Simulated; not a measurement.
# Tl4Zr2F6, r2SCAN: a self-consistent calculation at fixed positions

Program: an electronic-structure code (development build), plane waves with its own PAW datasets. The cell is a known structure type with other elements put in, at an estimated volume. It was generated, and needn't be a real material.

## Input

Lengths are in Å, energies in eV and positions fractional. Keys for the starting density, mixing and convergence are left out.

```yaml
crystal:
  lattice:
    - [7.348206, 0.0, 0.0]
    - [0.0, 3.495083, 0.0]
    - [-1.241088, 0.0, 9.457593]
  atoms:
    - { symbol: Tl, position: [0.06374, 0.25, 0.66029] }
    - { symbol: Tl, position: [0.93626, 0.75, 0.33971] }
    - { symbol: Tl, position: [0.75009, 0.25, 0.00227] }
    - { symbol: Tl, position: [0.24991, 0.75, 0.99773] }
    - { symbol: Zr, position: [0.41111, 0.25, 0.33548] }
    - { symbol: Zr, position: [0.58889, 0.75, 0.66452] }
    - { symbol: F, position: [0.1362, 0.25, 0.1927] }
    - { symbol: F, position: [0.8638, 0.75, 0.8073] }
    - { symbol: F, position: [0.4565, 0.25, 0.7868] }
    - { symbol: F, position: [0.5435, 0.75, 0.2132] }
    - { symbol: F, position: [0.6888, 0.25, 0.51506] }
    - { symbol: F, position: [0.3112, 0.75, 0.48494] }
kpoints:
  mp_grid: { grid: [3, 5, 2], shift: [0.5, 0.0, 0.5] }
magnetization:
  spin_polarized: false
scf:
  occupations: { method: fermi_dirac }
  lower_state_search: "off"
hamiltonian:
  pseudopotentials: { kind: paw }
  xc: r2scan
basis:
  ecutwfc: 500
```

## Result

- Free energy: -59087.1523 eV per cell, -4923.9294 eV per atom (its zero depends on the PAW datasets)
- Energy extrapolated to zero smearing: -59086.9941 eV per cell
- Valence electrons: 118
- k-points at the start of the run: 9
- Spin: not polarised

Electrons near each atom are the smooth valence density's integral over a sphere (radii in Å: Tl 1.40, Zr 1.40, F 0.96). The spheres may overlap, only waves up to 11 Å⁻¹ are summed, and the values aren't ionic charges.

| Atom | Electrons |
|---|---|
| Tl 1 | 11.19 |
| Tl 2 | 11.19 |
| Tl 3 | 11.17 |
| Tl 4 | 11.17 |
| Zr 5 | 9.77 |
| Zr 6 | 9.77 |
| F 7 | 6.69 |
| F 8 | 6.69 |
| F 9 | 6.69 |
| F 10 | 6.69 |
| F 11 | 6.70 |
| F 12 | 6.70 |

Long-wave Fourier components of the smooth valence density, as its integral over the cell times exp(-iG·r), in electrons:

| h k l | d, Å | Re | Im |
|---|---|---|---|
| 0 0 1 | 9.458 | -5.58 | 0.00 |
| 1 0 0 | 7.286 | -5.41 | 0.00 |
| 1 0 -1 | 6.173 | 11.0 | 0.00 |
| 1 0 1 | 5.440 | -5.41 | 0.00 |
| 0 0 2 | 4.729 | -5.46 | 0.00 |
| 1 0 -2 | 4.226 | 0.24 | 0.00 |
| 1 0 2 | 3.750 | -1.95 | 0.00 |
| 2 0 0 | 3.643 | 1.27 | 0.00 |
| 2 0 -1 | 3.558 | -20.0 | 0.00 |
| 0 1 1 | 3.278 | 3.08 | 0.00 |
| 0 1 -1 | 3.278 | -3.08 | 0.00 |
| 2 0 1 | 3.260 | -10.3 | 0.00 |
| 0 0 3 | 3.152 | 13.4 | 0.00 |
| 1 1 0 | 3.151 | 1.12 | 0.00 |

This state isn't known to be the ground state.
